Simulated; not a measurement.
# Sb4Cr2, PBEsol: a self-consistent calculation at fixed positions

Program: an electronic-structure code (development build), plane waves with its own PAW datasets. The cell is a known structure type with other elements put in, at an estimated volume. It was generated, and needn't be a real material.

## Input

Lengths are in Å, energies in eV and positions fractional. Keys for the starting density, mixing and convergence are left out.

```yaml
crystal:
  lattice:
    - [0.0, 3.424612, 0.0]
    - [4.635191, -1.712306, 0.0]
    - [-0.693625, 1.712306, -6.975204]
  atoms:
    - { symbol: Sb, position: [0.6017, 0.8029, 0.5995] }
    - { symbol: Sb, position: [0.3983, 0.1971, 0.4005] }
    - { symbol: Sb, position: [0.1437, 0.2586, 0.9712] }
    - { symbol: Sb, position: [0.8563, 0.7414, 0.0288] }
    - { symbol: Cr, position: [0.8426, 0.3894, 0.7042] }
    - { symbol: Cr, position: [0.1574, 0.6106, 0.2958] }
kpoints:
  mp_grid: { grid: [6, 4, 3], shift: [0.0, 0.5, 0.0] }
magnetization:
  spin_polarized: false
scf:
  occupations: { method: methfessel_paxton, width: 0.1549 }
  lower_state_search: "off"
hamiltonian:
  pseudopotentials: { kind: paw }
  xc: pbesol
basis:
  ecutwfc: 420
```

## Result

- Free energy: -32329.0945 eV per cell, -5388.1824 eV per atom (its zero depends on the PAW datasets)
- Energy extrapolated to zero smearing: -32329.0956 eV per cell
- Valence electrons: 88
- k-points at the start of the run: 36
- Spin: not polarised

Electrons near each atom are the smooth valence density's integral over a sphere (radii in Å: Sb 1.40, Cr 1.40). The spheres may overlap, only waves up to 11 Å⁻¹ are summed, and the values aren't ionic charges.

| Atom | Electrons |
|---|---|
| Sb 1 | 13.29 |
| Sb 2 | 13.29 |
| Sb 3 | 13.51 |
| Sb 4 | 13.51 |
| Cr 5 | 13.60 |
| Cr 6 | 13.60 |

Long-wave Fourier components of the smooth valence density, as the integral over the cell of the density times exp(-iG·r), in electrons:

| h k l | d, Å | Re | Im |
|---|---|---|---|
| 0 0 1 | 6.975 | -2.71 | 0.00 |
| 0 1 0 | 4.612 | -11.6 | 0.00 |
| 0 1 -1 | 4.035 | -7.60 | 0.00 |
| 0 1 1 | 3.683 | 3.40 | 0.00 |
| 0 0 2 | 3.488 | 7.41 | 0.00 |
| 1 0 0 | 3.153 | 7.37 | 0.00 |
| 1 -1 1 | 3.153 | 7.37 | 0.00 |
| 1 0 1 | 3.105 | 0.73 | 0.00 |
| 1 -1 0 | 3.105 | 0.73 | 0.00 |
| 0 1 -2 | 2.925 | -2.47 | 0.00 |
| 1 0 -1 | 2.686 | 34.9 | 0.00 |
| 1 -1 2 | 2.686 | 34.9 | 0.00 |
| 0 1 2 | 2.658 | 25.9 | 0.00 |
| 1 0 2 | 2.600 | 18.1 | 0.00 |

This state isn't known to be the ground state. Spin polarisation was switched off, and a magnetic state may lie much lower.
